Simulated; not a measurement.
# Cs2Ag6Se4, r2SCAN: a self-consistent calculation at fixed positions

Program: an electronic-structure code (development build), plane waves with its own PAW datasets. The cell is strained, with displaced atoms. It was generated, and needn't be a real material.

## Input

Lengths are in Å, energies in eV and positions fractional. Keys for the starting density, mixing and convergence are left out.

```yaml
crystal:
  lattice:
    - [-0.025483, 4.286764, -0.062174]
    - [8.442275, -2.191416, 0.137481]
    - [3.41512, 0.0975, -8.385471]
  atoms:
    - { symbol: Cs, position: [0.083052, 0.239281, 0.94581] }
    - { symbol: Cs, position: [0.794174, 0.752303, 0.04507] }
    - { symbol: Ag, position: [0.595763, 0.208929, 0.354445] }
    - { symbol: Ag, position: [0.430387, 0.815741, 0.618774] }
    - { symbol: Se, position: [0.581714, 0.025169, 0.764764] }
    - { symbol: Se, position: [0.42473, 0.929508, 0.19397] }
    - { symbol: Ag, position: [0.062024, 0.15339, 0.645125] }
    - { symbol: Ag, position: [0.921297, 0.859626, 0.405778] }
    - { symbol: Se, position: [0.188614, 0.360019, 0.335235] }
    - { symbol: Se, position: [0.878745, 0.621168, 0.663452] }
    - { symbol: Ag, position: [0.721244, 0.362545, 0.537005] }
    - { symbol: Ag, position: [0.338765, 0.627553, 0.444089] }
kpoints:
  mp_grid: { grid: [5, 3, 2], shift: [0.0, 0.0, 0.0] }
magnetization:
  spin_polarized: false
scf:
  occupations: { method: fermi_dirac }
  lower_state_search: "off"
hamiltonian:
  pseudopotentials: { kind: paw }
  xc: r2scan
basis:
  ecutwfc: 500
```

## Result

- Free energy: -78910.6063 eV per cell, -6575.8839 eV per atom (its zero depends on the PAW datasets)
- Energy extrapolated to zero smearing: -78910.6011 eV per cell
- Valence electrons: 196
- k-points at the start of the run: 16
- Spin: not polarised

Electrons near each atom are the smooth valence density's integral over a sphere (radii in Å: Cs 1.40, Ag 1.40, Se 1.40). The spheres may overlap, only waves up to 11 Å⁻¹ are summed, and the values aren't ionic charges.

| Atom | Electrons |
|---|---|
| Cs 1 | 6.71 |
| Cs 2 | 6.74 |
| Ag 3 | 18.21 |
| Ag 4 | 18.22 |
| Se 5 | 15.51 |
| Se 6 | 15.09 |
| Ag 7 | 18.48 |
| Ag 8 | 18.15 |
| Se 9 | 15.22 |
| Se 10 | 15.16 |
| Ag 11 | 18.20 |
| Ag 12 | 18.11 |

Long-wave Fourier components of the smooth valence density, as the integral over the cell of the density times exp(-iG·r), in electrons:

| h k l | d, Å | Re | Im |
|---|---|---|---|
| 0 0 1 | 8.425 | -78.6 | 1.28 |
| 0 1 0 | 7.846 | 17.9 | 0.45 |
| 0 1 1 | 7.204 | 12.4 | 5.52 |
| 0 1 -1 | 4.915 | 19.2 | -5.11 |
| 0 1 2 | 4.452 | -9.52 | 1.02 |
| 0 0 2 | 4.213 | -2.75 | -3.84 |
| 0 2 1 | 4.191 | 52.9 | 2.64 |
| 1 -1 0 | 4.157 | -21.6 | 11.0 |
| 1 0 0 | 4.112 | -12.7 | 5.29 |
| 0 2 0 | 3.923 | -24.4 | 9.24 |
| 1 0 1 | 3.888 | -14.7 | 7.32 |
| 1 -1 -1 | 3.835 | 8.75 | 3.01 |
| 1 -1 1 | 3.629 | 4.32 | -3.72 |
| 0 2 2 | 3.602 | -29.8 | 3.91 |

This state isn't known to be the ground state.
